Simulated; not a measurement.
# Cd2B6Au4, r2SCAN: a self-consistent calculation at fixed positions

Program: an electronic-structure code (development build), plane waves with its own PAW datasets. The cell is a known structure type with other elements put in, at an estimated volume. It was generated, and needn't be a real material.

## Input

Lengths are in Å, energies in eV and positions fractional. Keys for the starting density, mixing and convergence are left out.

```yaml
crystal:
  lattice:
    - [3.496202, 0.0, 0.0]
    - [-1.748101, 3.0278, 0.0]
    - [0.0, 0.0, 13.82932]
  atoms:
    - { symbol: Cd, position: [0.0, 0.0, 0.5] }
    - { symbol: Cd, position: [0.0, 0.0, 0.0] }
    - { symbol: B, position: [0.6688, 0.8344, 0.25] }
    - { symbol: B, position: [0.8344, 0.6688, 0.75] }
    - { symbol: B, position: [0.1656, 0.8344, 0.25] }
    - { symbol: B, position: [0.3312, 0.1656, 0.75] }
    - { symbol: B, position: [0.1656, 0.3312, 0.25] }
    - { symbol: B, position: [0.8344, 0.1656, 0.75] }
    - { symbol: Au, position: [0.6667, 0.3333, 0.37005] }
    - { symbol: Au, position: [0.3334, 0.6667, 0.87005] }
    - { symbol: Au, position: [0.6667, 0.3333, 0.12995] }
    - { symbol: Au, position: [0.3333, 0.6666, 0.62995] }
kpoints:
  mp_grid: { grid: [6, 6, 2], shift: [0.0, 0.0, 0.5] }
magnetization:
  spin_polarized: false
scf:
  occupations: { method: fermi_dirac }
  lower_state_search: "off"
hamiltonian:
  pseudopotentials: { kind: paw }
  xc: r2scan
basis:
  ecutwfc: 500
```

## Result

- Free energy: -70122.6042 eV per cell, -5843.5504 eV per atom (its zero depends on the PAW datasets)
- Energy extrapolated to zero smearing: -70122.5424 eV per cell
- Valence electrons: 134
- k-points at the start of the run: 21
- Spin: not polarised

Electrons near each atom are the smooth valence density's integral over a sphere (radii in Å: Cd 1.40, B 1.15, Au 1.40). The spheres may overlap, only waves up to 11 Å⁻¹ are summed, and the values aren't ionic charges.

| Atom | Electrons |
|---|---|
| Cd 1 | 18.96 |
| Cd 2 | 18.96 |
| B 3 | 3.44 |
| B 4 | 3.44 |
| B 5 | 3.44 |
| B 6 | 3.44 |
| B 7 | 3.44 |
| B 8 | 3.44 |
| Au 9 | 18.15 |
| Au 10 | 18.15 |
| Au 11 | 18.15 |
| Au 12 | 18.15 |

Long-wave Fourier components of the smooth valence density, as its integral over the cell times exp(-iG·r), in electrons:

| h k l | d, Å | Re | Im |
|---|---|---|---|
| 0 0 2 | 6.915 | 17.0 | 0.00 |
| 0 0 4 | 3.457 | -12.6 | 0.00 |
| 1 0 0 | 3.028 | 4.84 | 0.00 |
| 0 1 0 | 3.028 | 4.84 | 0.00 |
| 1 -1 0 | 3.028 | 4.84 | 0.01 |
| 0 1 1 | 2.958 | -26.9 | 0.00 |
| 0 1 -1 | 2.958 | 26.9 | 0.01 |
| 1 0 1 | 2.958 | 26.9 | 0.00 |
| 1 0 -1 | 2.958 | -26.9 | 0.01 |
| 1 -1 1 | 2.958 | -26.9 | 0.01 |
| 1 -1 -1 | 2.958 | 26.9 | -0.01 |
| 0 1 2 | 2.774 | 25.5 | 0.01 |
| 0 1 -2 | 2.774 | 25.5 | -0.01 |
| 1 0 2 | 2.774 | 25.5 | -0.01 |

This state isn't known to be the ground state.
